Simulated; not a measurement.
# Er2B4Co6, PBE: a self-consistent calculation at fixed positions

Program: an electronic-structure code (development build), plane waves with its own PAW datasets. The cell matches entry 1511011 of the Crystallography Open Database, at 1.002 times its volume per atom.

## Input

Lengths are in Å, energies in eV and positions fractional. Keys for the starting density, mixing and convergence are left out.

```yaml
crystal:
  lattice:
    - [10.01841661, 0.0, 0.0]
    - [-2.50460415, 4.33809847, 0.0]
    - [0.0, 0.0, 3.02593806]
  atoms:
    - { symbol: Er, position: [0.0, 0.0, 0.0], spin: 3.0 }
    - { symbol: Er, position: [0.5, 0.0, 0.0], spin: 3.0 }
    - { symbol: B, position: [0.16665, 0.6667, 0.0] }
    - { symbol: B, position: [0.66665, 0.6667, 0.0] }
    - { symbol: B, position: [0.3333, 0.3333, 0.0] }
    - { symbol: B, position: [0.8333, 0.3333, 0.0] }
    - { symbol: Co, position: [0.25, 0.0, 0.5], spin: 3.0 }
    - { symbol: Co, position: [0.75, 0.0, 0.5], spin: 3.0 }
    - { symbol: Co, position: [0.25, 0.5, 0.5], spin: 3.0 }
    - { symbol: Co, position: [0.75, 0.5, 0.5], spin: 3.0 }
    - { symbol: Co, position: [0.0, 0.5, 0.5], spin: 3.0 }
    - { symbol: Co, position: [0.5, 0.5, 0.5], spin: 3.0 }
kpoints:
  mp_grid: { grid: [2, 4, 6], shift: [0.5, 0.0, 0.0] }
magnetization:
  spin_polarized: true
scf:
  occupations: { method: fermi_dirac }
hamiltonian:
  pseudopotentials: { kind: paw }
  xc: pbe
basis:
  ecutwfc: 420
```

## Result

- Free energy: -55560.5861 eV per cell, -4630.0488 eV per atom (its zero depends on the PAW datasets)
- Energy extrapolated to zero smearing: -55560.4150 eV per cell
- Valence electrons: 158
- k-points at the start of the run: 24 (the crystal's symmetry wasn't imposed)
- Spin: collinear
- Total spin moment of the cell: about 5.9 μB

Electrons near each atom are the smooth valence density's integral over a sphere (radii in Å: Er 1.40, B 1.15, Co 1.39). The spheres may overlap, only waves up to 11 Å⁻¹ are summed, and the values aren't ionic charges. The spin moments are the program's own, from other spheres that don't overlap.

| Atom | Electrons | Spin moment, μB |
|---|---|---|
| Er 1 | 20.00 | 2.71 |
| Er 2 | 20.00 | 2.71 |
| B 3 | 2.98 | -0.01 |
| B 4 | 2.98 | -0.01 |
| B 5 | 2.98 | -0.01 |
| B 6 | 2.98 | -0.01 |
| Co 7 | 17.36 | 0.08 |
| Co 8 | 17.36 | 0.08 |
| Co 9 | 17.36 | 0.08 |
| Co 10 | 17.36 | 0.08 |
| Co 11 | 17.36 | 0.08 |
| Co 12 | 17.36 | 0.08 |

Long-wave Fourier components of the smooth valence density, as its integral over the cell times exp(-iG·r), in electrons:

| h k l | d, Å | Re | Im |
|---|---|---|---|
| 2 0 0 | 4.338 | 1.78 | 0.00 |
| 2 -1 0 | 4.338 | 1.78 | 0.00 |
| 0 1 0 | 4.338 | 1.78 | 0.00 |
| 0 0 1 | 3.026 | -41.4 | 0.00 |
| 4 -1 0 | 2.505 | 6.23 | 0.00 |
| 2 1 0 | 2.505 | 6.23 | 0.00 |
| 2 -2 0 | 2.505 | 6.22 | 0.00 |
| 2 0 1 | 2.482 | 45.7 | 0.00 |
| 2 0 -1 | 2.482 | 45.7 | 0.00 |
| 2 -1 1 | 2.482 | 45.7 | 0.00 |
| 2 -1 -1 | 2.482 | 45.7 | 0.00 |
| 0 1 1 | 2.482 | 45.8 | 0.00 |
| 0 1 -1 | 2.482 | 45.7 | 0.00 |
| 4 0 0 | 2.169 | 81.9 | 0.00 |

This state isn't known to be the ground state. An open f shell has many self-consistent states, and a run often ends in a higher one.
